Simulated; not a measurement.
# C2Ca2O6, PBE0: a self-consistent calculation at fixed positions

Program: an electronic-structure code (development build), plane waves with its own PAW datasets. The cell is strained, with displaced atoms. It was generated, and needn't be a real material.

## Input

Lengths are in Å, energies in eV and positions fractional. Keys for the starting density, mixing and convergence are left out.

```yaml
crystal:
  lattice:
    - [4.695168, -0.046039, 0.149668]
    - [-2.387455, 4.304547, -0.188765]
    - [-2.191226, 1.301077, 5.252509]
  atoms:
    - { symbol: C, position: [0.248632, 0.726661, 0.77075] }
    - { symbol: C, position: [0.73729, 0.224943, 0.265095] }
    - { symbol: Ca, position: [0.018654, 0.000402, 0.02149] }
    - { symbol: Ca, position: [0.513899, 0.509637, 0.506013] }
    - { symbol: O, position: [0.504034, 0.744015, 0.735777] }
    - { symbol: O, position: [0.246162, 0.019208, 0.730312] }
    - { symbol: O, position: [0.001389, 0.481545, 0.756739] }
    - { symbol: O, position: [0.493555, 0.248591, 0.264134] }
    - { symbol: O, position: [0.736445, 0.013005, 0.236287] }
    - { symbol: O, position: [0.008595, 0.491805, 0.262697] }
kpoints:
  mp_grid: { grid: [3, 3, 2], shift: [0, 0, 0] }
magnetization:
  spin_polarized: false
scf:
  occupations: { method: fermi_dirac }
hamiltonian:
  pseudopotentials: { kind: paw }
  xc: pbe0
basis:
  ecutwfc: 420
```

## Result

The hybrid ran on the mesh above. Its free energy and density were then corrected to a 5×4×4 mesh, by adding the change that a PBE run showed between the two meshes.

- Free energy: -7546.6257 eV per cell, -754.6626 eV per atom (its zero depends on the PAW datasets)
- Valence electrons: 64
- k-points at the start of the run: 10
- Spin: not polarised

Electrons near each atom are the smooth valence density's integral over a sphere (radii in Å: C 1.06, Ca 1.40, O 0.95). The spheres may overlap, only waves up to 11 Å⁻¹ are summed, and the values aren't ionic charges.

| Atom | Electrons |
|---|---|
| C 1 | 6.22 |
| C 2 | 7.15 |
| Ca 3 | 8.70 |
| Ca 4 | 8.84 |
| O 5 | 6.13 |
| O 6 | 5.91 |
| O 7 | 6.17 |
| O 8 | 6.22 |
| O 9 | 6.36 |
| O 10 | 6.03 |

Long-wave Fourier components of the smooth valence density, as the integral over the cell of the density times exp(-iG·r), in electrons:

| h k l | d, Å | Re | Im |
|---|---|---|---|
| 0 0 1 | 5.351 | -1.41 | -0.79 |
| 0 1 0 | 4.188 | -0.15 | -1.58 |
| 1 0 0 | 3.984 | -0.53 | -0.68 |
| 1 -1 -1 | 3.932 | 0.26 | -0.71 |
| 1 -1 0 | 3.807 | -1.29 | 0.67 |
| 0 1 1 | 3.693 | -1.26 | -1.88 |
| 1 0 -1 | 3.597 | -0.34 | -0.35 |
| 0 1 -1 | 3.008 | 23.8 | 1.87 |
| 1 0 1 | 2.905 | 23.5 | -0.84 |
| 1 -1 -2 | 2.771 | 21.1 | 1.51 |
| 0 0 2 | 2.676 | -18.3 | -1.69 |
| 1 -1 1 | 2.643 | -0.51 | 1.41 |
| 0 1 2 | 2.504 | 1.28 | -1.74 |
| 1 0 -2 | 2.489 | 0.33 | -0.03 |

This state isn't known to be the ground state.
